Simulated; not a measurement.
# Ce2Cu2, BLYP: a self-consistent calculation at fixed positions

Program: an electronic-structure code (development build), plane waves with its own PAW datasets. The system is an isolated atom, molecule or cluster in a periodic box.

## Input

Lengths are in Å, energies in eV and positions fractional. Keys for the starting density, mixing and convergence are left out.

```yaml
crystal:
  lattice:
    - [13.779288, 0.0, 0.0]
    - [0.0, 15.154123, 0.0]
    - [0.0, 0.0, 15.109527]
  atoms:
    - { symbol: Ce, position: [0.552674274, 0.543215341, 0.598039221], spin: 1 }
    - { symbol: Cu, position: [0.392777694, 0.589947806, 0.444799193], spin: 1 }
    - { symbol: Cu, position: [0.448926842, 0.35714354, 0.641802357], spin: 1 }
    - { symbol: Ce, position: [0.607222306, 0.64285646, 0.358197643], spin: 1 }
kpoints:
  mp_grid: { grid: [1, 1, 1], shift: [0.0, 0.0, 0.0] }
magnetization:
  spin_polarized: true
scf:
  occupations: { method: fermi_dirac }
hamiltonian:
  pseudopotentials: { kind: paw }
  xc: blyp
basis:
  ecutwfc: 420
```

## Result

- Free energy: -26451.0509 eV per cell, -6612.7627 eV per atom (its zero depends on the PAW datasets)
- Energy extrapolated to zero smearing: -26450.7530 eV per cell
- Valence electrons: 62
- k-points at the start of the run: 1
- Spin: collinear
- Total spin moment of the cell: about 3.9 μB

Electrons near each atom are the smooth valence density's integral over a sphere (radii in Å: Ce 1.40, Cu 1.40). The spheres may overlap, only waves up to 11 Å⁻¹ are summed, and the values aren't ionic charges. The spin moments are the program's own, from other spheres that don't overlap.

| Atom | Electrons | Spin moment, μB |
|---|---|---|
| Ce 1 | 9.27 | 1.59 |
| Cu 2 | 18.10 | -0.01 |
| Cu 3 | 18.06 | -0.01 |
| Ce 4 | 9.25 | 1.66 |

Long-wave Fourier components of the smooth valence density, as its integral over the cell times exp(-iG·r), in electrons:

| h k l | d, Å | Re | Im |
|---|---|---|---|
| 0 1 0 | 15.154 | -45.7 | 7.09 |
| 0 0 1 | 15.110 | -46.1 | 5.98 |
| 1 0 0 | 13.779 | -52.0 | -7.17 |
| 0 1 1 | 10.700 | 54.6 | -12.3 |
| 0 1 -1 | 10.700 | 15.2 | -3.48 |
| 1 1 0 | 10.195 | 33.8 | 2.90 |
| 1 -1 0 | 10.195 | 42.8 | 9.15 |
| 1 0 1 | 10.181 | 42.2 | -0.53 |
| 1 0 -1 | 10.181 | 34.5 | 15.7 |
| 1 1 1 | 8.451 | -45.6 | 1.99 |
| 1 1 -1 | 8.451 | -10.6 | -5.10 |
| 1 -1 1 | 8.451 | -14.2 | -2.88 |
| 1 -1 -1 | 8.451 | -45.8 | -19.0 |
| 0 2 0 | 7.577 | 9.97 | -13.3 |

This state isn't known to be the ground state.
